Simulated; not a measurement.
# O2Na5CuI, PBE: a self-consistent calculation at fixed positions

Program: an electronic-structure code (development build), plane waves with its own PAW datasets. The cell is a known structure type with other elements put in, then strained and with its atoms displaced. It was generated, and needn't be a real material.

## Input

Lengths are in Å, energies in eV and positions fractional. Keys for the starting density, mixing and convergence are left out.

```yaml
crystal:
  lattice:
    - [4.783803, -0.093066, 0.052553]
    - [-0.093066, 4.98806, 0.138077]
    - [0.094617, 0.248597, 8.534183]
  atoms:
    - { symbol: O, position: [0.996652, 0.005729, 0.214117] }
    - { symbol: O, position: [0.996946, 0.010456, 0.779867] }
    - { symbol: Na, position: [0.510511, 0.002548, 0.260032] }
    - { symbol: Na, position: [0.002035, 0.508259, 0.264682] }
    - { symbol: Na, position: [0.491793, 0.993712, 0.734285] }
    - { symbol: Na, position: [0.997875, 0.492898, 0.73992] }
    - { symbol: Cu, position: [0.008117, 0.00416, 0.99789] }
    - { symbol: Na, position: [0.001624, 0.987657, 0.502093] }
    - { symbol: I, position: [0.506251, 0.496206, 0.495158] }
kpoints:
  mp_grid: { grid: [4, 4, 2], shift: [0.0, 0.0, 0.5] }
magnetization:
  spin_polarized: false
scf:
  occupations: { method: gaussian, width: 0.0196 }
  lower_state_search: "off"
hamiltonian:
  pseudopotentials: { kind: paw }
  xc: pbe
basis:
  ecutwfc: 420
```

## Result

- Free energy: -22708.0276 eV per cell, -2523.1142 eV per atom (its zero depends on the PAW datasets)
- Energy extrapolated to zero smearing: -22708.0266 eV per cell
- Valence electrons: 93
- k-points at the start of the run: 16
- Spin: not polarised

Electrons near each atom are the smooth valence density's integral over a sphere (radii in Å: O 0.95, Na 1.40, Cu 1.40, I 1.40). The spheres may overlap, only waves up to 11 Å⁻¹ are summed, and the values aren't ionic charges.

| Atom | Electrons |
|---|---|
| O 1 | 5.58 |
| O 2 | 5.58 |
| Na 3 | 8.32 |
| Na 4 | 8.28 |
| Na 5 | 8.32 |
| Na 6 | 8.28 |
| Cu 7 | 18.92 |
| Na 8 | 8.35 |
| I 9 | 15.17 |

Long-wave Fourier components of the smooth valence density, as its integral over the cell times exp(-iG·r), in electrons:

| h k l | d, Å | Re | Im |
|---|---|---|---|
| 0 0 1 | 8.522 | -6.14 | -0.08 |
| 0 1 0 | 4.979 | 22.4 | -0.51 |
| 1 0 0 | 4.780 | 22.3 | -0.07 |
| 0 1 1 | 4.411 | 24.7 | -0.14 |
| 0 0 2 | 4.261 | -2.69 | 0.55 |
| 1 0 1 | 4.212 | 24.6 | -0.44 |
| 0 1 -1 | 4.196 | 23.3 | -1.54 |
| 1 0 -1 | 4.128 | 23.0 | -1.98 |
| 1 -1 0 | 3.518 | 15.7 | -0.81 |
| 1 1 0 | 3.383 | 15.3 | -1.20 |
| 0 1 2 | 3.333 | 2.05 | -1.54 |
| 1 -1 -1 | 3.278 | 1.65 | 1.06 |
| 1 -1 1 | 3.225 | 1.29 | 1.02 |
| 1 0 2 | 3.219 | 2.07 | -0.60 |

This state isn't known to be the ground state.
